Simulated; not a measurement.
# O3PbTi, a composed functional: a self-consistent calculation at fixed positions

Program: an electronic-structure code (development build), plane waves with its own PAW datasets. The cell is strained, with displaced atoms. It was generated, and needn't be a real material.

## Input

Lengths are in Å, energies in eV and positions fractional. Keys for the starting density, mixing and convergence are left out.

```yaml
crystal:
  lattice:
    - [3.86439744, 0.02595998, 0.01147678]
    - [0.02595998, 3.89877121, 0.10574503]
    - [0.01215559, 0.11199942, 4.03497118]
  atoms:
    - { symbol: O, position: [0.49998338, 0.01190934, 0.61147785] }
    - { symbol: O, position: [0.99682428, 0.50846409, 0.62364452] }
    - { symbol: O, position: [0.48961039, 0.50169307, 0.13861858] }
    - { symbol: Pb, position: [0.99560958, 0.99466821, 0.00184021] }
    - { symbol: Ti, position: [0.49894062, 0.50802616, 0.53250507], spin: 1.0 }
kpoints:
  mp_grid: { grid: [3, 3, 3], shift: [0, 0, 0] }
magnetization:
  spin_polarized: true
scf:
  occupations: { method: fermi_dirac, width: 0.0275 }
hamiltonian:
  pseudopotentials: { kind: paw }
  xc:
    exchange: hjs_pbesol
    correlation: pbesol
    exx: { coeff: 0.296, omega: 0.183 }
basis:
  ecutwfc: 420
```

## Result

The hybrid ran on the mesh above. Its free energy and density were then corrected to a 5×5×5 mesh, by adding the change that a PBEsol run showed between the two meshes.

- Free energy: -15980.3231 eV per cell, -3196.0646 eV per atom (its zero depends on the PAW datasets)
- Valence electrons: 44
- k-points at the start of the run: 14
- Spin: collinear, with every site's spin moment under 0.01 μB

Electrons near each atom are the smooth valence density's integral over a sphere (radii in Å: O 0.95, Pb 1.40, Ti 1.40). The spheres may overlap, only waves up to 11 Å⁻¹ are summed, and the values aren't ionic charges.

| Atom | Electrons |
|---|---|
| O 1 | 5.76 |
| O 2 | 5.77 |
| O 3 | 5.90 |
| Pb 4 | 11.85 |
| Ti 5 | 12.74 |

Long-wave Fourier components of the smooth valence density, as the integral over the cell of the density times exp(-iG·r), in electrons:

| h k l | d, Å | Re | Im |
|---|---|---|---|
| 0 0 1 | 4.030 | -3.37 | 4.61 |
| 0 1 0 | 3.894 | -4.30 | 0.68 |
| 1 0 0 | 3.864 | -4.29 | -0.03 |
| 0 1 1 | 2.880 | 10.9 | 1.64 |
| 1 0 1 | 2.797 | 10.7 | 2.06 |
| 1 0 -1 | 2.782 | 11.2 | -2.06 |
| 1 1 0 | 2.761 | 9.18 | 0.83 |
| 0 1 -1 | 2.727 | 10.3 | -1.53 |
| 1 -1 0 | 2.725 | 9.07 | 0.02 |
| 1 1 1 | 2.325 | 7.65 | -6.33 |
| 1 -1 -1 | 2.295 | 7.05 | 6.86 |
| 1 1 -1 | 2.234 | 7.31 | 6.81 |
| 1 -1 1 | 2.222 | 7.70 | -6.16 |
| 0 0 2 | 2.015 | 8.70 | -11.2 |

This state isn't known to be the ground state. A hybrid can settle in a wrong state on a partly filled d or f shell, so these values are doubtful.
